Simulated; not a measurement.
# Ag3Tb3Ge3, PBEsol: a self-consistent calculation at fixed positions

Program: an electronic-structure code (development build), plane waves with its own PAW datasets. The cell is disordered. It was generated, and needn't be a real material.

## Input

Lengths are in Å, energies in eV and positions fractional. Keys for the starting density, mixing and convergence are left out.

```yaml
crystal:
  lattice:
    - [5.753459, -0.115726, -0.201057]
    - [0.288395, 5.694199, -0.006523]
    - [-1.110263, -0.843024, 5.888538]
  atoms:
    - { symbol: Ag, position: [0.903024, 0.210607, 0.037657] }
    - { symbol: Tb, position: [0.238619, 0.675114, 0.861738] }
    - { symbol: Tb, position: [0.374414, 0.817102, 0.407963] }
    - { symbol: Tb, position: [0.821413, 0.723566, 0.158415] }
    - { symbol: Ge, position: [0.278294, 0.182212, 0.873949] }
    - { symbol: Ge, position: [0.750715, 0.611103, 0.686461] }
    - { symbol: Ge, position: [0.968215, 0.368891, 0.454148] }
    - { symbol: Ag, position: [0.864321, 0.009459, 0.609508] }
    - { symbol: Ag, position: [0.412411, 0.330814, 0.519313] }
kpoints:
  mp_grid: { grid: [3, 3, 3], shift: [0.0, 0.0, 0.0] }
magnetization:
  spin_polarized: false
scf:
  occupations: { method: fermi_dirac, width: 0.1337 }
  lower_state_search: "off"
hamiltonian:
  pseudopotentials: { kind: paw }
  xc: pbesol
basis:
  ecutwfc: 420
```

## Result

- Free energy: -64824.4289 eV per cell, -7202.7143 eV per atom (its zero depends on the PAW datasets)
- Energy extrapolated to zero smearing: -64822.7396 eV per cell
- Valence electrons: 156
- k-points at the start of the run: 14
- Spin: not polarised

Electrons near each atom are the smooth valence density's integral over a sphere (radii in Å: Ag 1.40, Tb 1.40, Ge 1.40). The spheres may overlap, only waves up to 11 Å⁻¹ are summed, and the values aren't ionic charges.

| Atom | Electrons |
|---|---|
| Ag 1 | 18.19 |
| Tb 2 | 17.06 |
| Tb 3 | 17.02 |
| Tb 4 | 17.01 |
| Ge 5 | 12.91 |
| Ge 6 | 13.32 |
| Ge 7 | 13.22 |
| Ag 8 | 18.32 |
| Ag 9 | 18.27 |

Long-wave Fourier components of the smooth valence density, as its integral over the cell times exp(-iG·r), in electrons:

| h k l | d, Å | Re | Im |
|---|---|---|---|
| 0 0 1 | 5.847 | -15.6 | 15.6 |
| 0 1 0 | 5.637 | -3.52 | 0.65 |
| 1 0 0 | 5.624 | 17.3 | 3.12 |
| 1 0 -1 | 4.567 | 7.87 | 1.07 |
| 0 1 -1 | 4.392 | -3.39 | 3.22 |
| 1 -1 0 | 3.985 | 9.50 | 12.3 |
| 1 1 0 | 3.978 | 0.79 | -6.84 |
| 0 1 1 | 3.790 | 8.67 | 1.46 |
| 1 1 -1 | 3.763 | 13.2 | -12.7 |
| 1 0 1 | 3.681 | 25.8 | -2.33 |
| 1 -1 -1 | 3.367 | -6.30 | -12.0 |
| 1 -1 1 | 3.223 | -0.65 | 10.3 |
| 1 1 1 | 2.959 | -10.3 | 3.34 |
| 0 0 2 | 2.923 | 24.6 | -1.47 |

This state isn't known to be the ground state.
